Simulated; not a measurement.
# CdY, r2SCAN: a self-consistent calculation at fixed positions

Program: an electronic-structure code (development build), plane waves with its own PAW datasets. The cell is a known structure type with other elements put in, then strained and with its atoms displaced. It was generated, and needn't be a real material.

## Input

Lengths are in Å, energies in eV and positions fractional. Keys for the starting density, mixing and convergence are left out.

```yaml
crystal:
  lattice:
    - [3.717857, 0.024564, -0.021854]
    - [0.024564, 3.733872, -0.001187]
    - [-0.021854, -0.001187, 3.726228]
  atoms:
    - { symbol: Cd, position: [0.06633, 0.027193, 3.3e-05] }
    - { symbol: "Y", position: [0.471583, 0.526286, 0.480509] }
kpoints:
  mp_grid: { grid: [5, 5, 5], shift: [0.0, 0.5, 0.5] }
magnetization:
  spin_polarized: false
scf:
  occupations: { method: fermi_dirac }
  lower_state_search: "off"
hamiltonian:
  pseudopotentials: { kind: paw }
  xc: r2scan
basis:
  ecutwfc: 500
```

## Result

- Free energy: -12128.5500 eV per cell, -6064.2750 eV per atom (its zero depends on the PAW datasets)
- Energy extrapolated to zero smearing: -12128.5262 eV per cell
- Valence electrons: 31
- k-points at the start of the run: 63
- Spin: not polarised

Electrons near each atom are the smooth valence density's integral over a sphere (radii in Å: Cd 1.40, Y 1.40). The spheres may overlap, only waves up to 11 Å⁻¹ are summed, and the values aren't ionic charges.

| Atom | Electrons |
|---|---|
| Cd 1 | 18.89 |
| Y 2 | 8.80 |

Long-wave Fourier components of the smooth valence density, as the integral over the cell of the density times exp(-iG·r), in electrons:

| h k l | d, Å | Re | Im |
|---|---|---|---|
| 0 1 0 | 3.734 | 8.73 | -1.54 |
| 0 0 1 | 3.726 | 8.91 | -0.80 |
| 1 0 0 | 3.717 | 7.67 | -7.38 |
| 1 1 0 | 2.652 | 14.6 | -6.74 |
| 1 0 -1 | 2.647 | 15.6 | -4.71 |
| 0 1 -1 | 2.638 | 16.2 | -3.31 |
| 0 1 1 | 2.637 | 16.4 | -2.26 |
| 1 -1 0 | 2.617 | 15.9 | -1.49 |
| 1 0 1 | 2.616 | 15.2 | -3.63 |
| 1 1 -1 | 2.170 | 4.98 | -5.20 |
| 1 1 1 | 2.152 | 4.95 | -5.98 |
| 1 -1 -1 | 2.150 | 6.38 | -3.16 |
| 1 -1 1 | 2.134 | 6.60 | -3.89 |
| 0 2 0 | 1.867 | 10.3 | -3.62 |

This state isn't known to be the ground state.
